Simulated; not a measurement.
# Sr3As3Na3, PBE: a self-consistent calculation at fixed positions

Program: an electronic-structure code (development build), plane waves with its own PAW datasets. The cell is strained, with displaced atoms. It was generated, and needn't be a real material.

## Input

Lengths are in Å, energies in eV and positions fractional. Keys for the starting density, mixing and convergence are left out.

```yaml
crystal:
  lattice:
    - [3.822042, 6.506196, 0.068411]
    - [-4.097053, 6.664974, 0.13146]
    - [-0.036925, 0.067581, 4.631897]
  atoms:
    - { symbol: Sr, position: [0.57609, 0.440231, 0.450156] }
    - { symbol: Sr, position: [0.420414, 0.008472, 0.545929] }
    - { symbol: Sr, position: [0.045407, 0.581184, 0.482945] }
    - { symbol: As, position: [0.997379, 0.003702, 0.569393] }
    - { symbol: As, position: [0.339855, 0.341711, 0.969332] }
    - { symbol: As, position: [0.718216, 0.657669, 0.980823] }
    - { symbol: Na, position: [0.234792, 0.696819, 0.957119] }
    - { symbol: Na, position: [0.780026, 0.991089, 0.946084] }
    - { symbol: Na, position: [0.024367, 0.223309, 0.021823] }
kpoints:
  mp_grid: { grid: [3, 3, 4], shift: [0.0, 0.0, 0.0] }
magnetization:
  spin_polarized: false
scf:
  occupations: { method: fermi_dirac }
  lower_state_search: "off"
hamiltonian:
  pseudopotentials: { kind: paw }
  xc: pbe
basis:
  ecutwfc: 420
```

## Result

- Free energy: -29666.3920 eV per cell, -3296.2658 eV per atom (its zero depends on the PAW datasets)
- Energy extrapolated to zero smearing: -29666.3905 eV per cell
- Valence electrons: 102
- k-points at the start of the run: 19
- Spin: not polarised

Electrons near each atom are the smooth valence density's integral over a sphere (radii in Å: Sr 1.40, As 1.40, Na 1.40). The spheres may overlap, only waves up to 11 Å⁻¹ are summed, and the values aren't ionic charges.

| Atom | Electrons |
|---|---|
| Sr 1 | 8.03 |
| Sr 2 | 8.01 |
| Sr 3 | 8.09 |
| As 4 | 14.08 |
| As 5 | 14.15 |
| As 6 | 14.01 |
| Na 7 | 8.50 |
| Na 8 | 8.51 |
| Na 9 | 8.36 |

Long-wave Fourier components of the smooth valence density, as the integral over the cell of the density times exp(-iG·r), in electrons:

| h k l | d, Å | Re | Im |
|---|---|---|---|
| 0 1 0 | 6.906 | -1.01 | 0.36 |
| 1 0 0 | 6.663 | 7.65 | -1.66 |
| 1 1 0 | 6.579 | 1.96 | 7.55 |
| 0 0 1 | 4.630 | 16.1 | 12.0 |
| 1 -1 0 | 3.957 | 24.9 | 2.86 |
| 1 2 0 | 3.904 | 13.8 | -3.10 |
| 0 1 1 | 3.897 | -15.3 | 8.23 |
| 1 1 1 | 3.840 | -16.9 | 5.88 |
| 1 0 1 | 3.806 | -4.43 | 4.59 |
| 1 0 -1 | 3.798 | -7.02 | -0.73 |
| 0 1 -1 | 3.796 | -10.4 | -8.74 |
| 2 1 0 | 3.772 | 24.4 | -6.00 |
| 1 1 -1 | 3.735 | -8.27 | 1.45 |
| 0 2 0 | 3.453 | 9.12 | -7.80 |

This state isn't known to be the ground state.
